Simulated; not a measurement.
# Se2AuCo2, r2SCAN: a self-consistent calculation at fixed positions

Program: an electronic-structure code (development build), plane waves with its own PAW datasets. The cell is a known structure type with other elements put in, then strained and with its atoms displaced. It was generated, and needn't be a real material.

## Input

Lengths are in Å, energies in eV and positions fractional. Keys for the starting density, mixing and convergence are left out.

```yaml
crystal:
  lattice:
    - [0.004071, 3.753318, -0.008465]
    - [3.747601, 0.004071, -0.008388]
    - [1.890361, 1.893352, -6.497843]
  atoms:
    - { symbol: Se, position: [0.293952, 0.370717, 0.312854] }
    - { symbol: Se, position: [0.698278, 0.704309, 0.69706] }
    - { symbol: Au, position: [0.033515, 0.008289, 0.971569] }
    - { symbol: Co, position: [0.727971, 0.29995, 0.480941] }
    - { symbol: Co, position: [0.240584, 0.741514, 0.468022] }
kpoints:
  mp_grid: { grid: [5, 5, 3], shift: [0.0, 0.5, 0.5] }
magnetization:
  spin_polarized: false
scf:
  occupations: { method: fermi_dirac }
  lower_state_search: "off"
hamiltonian:
  pseudopotentials: { kind: paw }
  xc: r2scan
basis:
  ecutwfc: 500
```

## Result

- Free energy: -34380.4791 eV per cell, -6876.0958 eV per atom (its zero depends on the PAW datasets)
- Energy extrapolated to zero smearing: -34380.4125 eV per cell
- Valence electrons: 85
- k-points at the start of the run: 38
- Spin: not polarised

Electrons near each atom are the smooth valence density's integral over a sphere (radii in Å: Se 1.40, Au 1.40, Co 1.39). The spheres may overlap, only waves up to 11 Å⁻¹ are summed, and the values aren't ionic charges.

| Atom | Electrons |
|---|---|
| Se 1 | 15.92 |
| Se 2 | 15.19 |
| Au 3 | 17.67 |
| Co 4 | 17.33 |
| Co 5 | 17.57 |

Long-wave Fourier components of the smooth valence density, as its integral over the cell times exp(-iG·r), in electrons:

| h k l | d, Å | Re | Im |
|---|---|---|---|
| 0 0 1 | 6.489 | -24.7 | -1.69 |
| 1 0 1 | 3.610 | -5.45 | -0.30 |
| 0 1 1 | 3.605 | 4.90 | 5.90 |
| 1 0 0 | 3.601 | 5.06 | -3.12 |
| 0 1 0 | 3.596 | -3.17 | 2.74 |
| 0 0 2 | 3.245 | 19.7 | 13.7 |
| 1 0 2 | 2.841 | 30.0 | 1.42 |
| 0 1 2 | 2.839 | 23.3 | -3.67 |
| 1 0 -1 | 2.829 | 33.0 | -3.17 |
| 0 1 -1 | 2.826 | 34.4 | -7.73 |
| 1 1 1 | 2.655 | 5.38 | -8.34 |
| 1 -1 0 | 2.649 | 6.66 | -1.84 |
| 1 1 2 | 2.463 | 30.9 | 7.14 |
| 1 -1 1 | 2.453 | 27.4 | 7.92 |

This state isn't known to be the ground state.
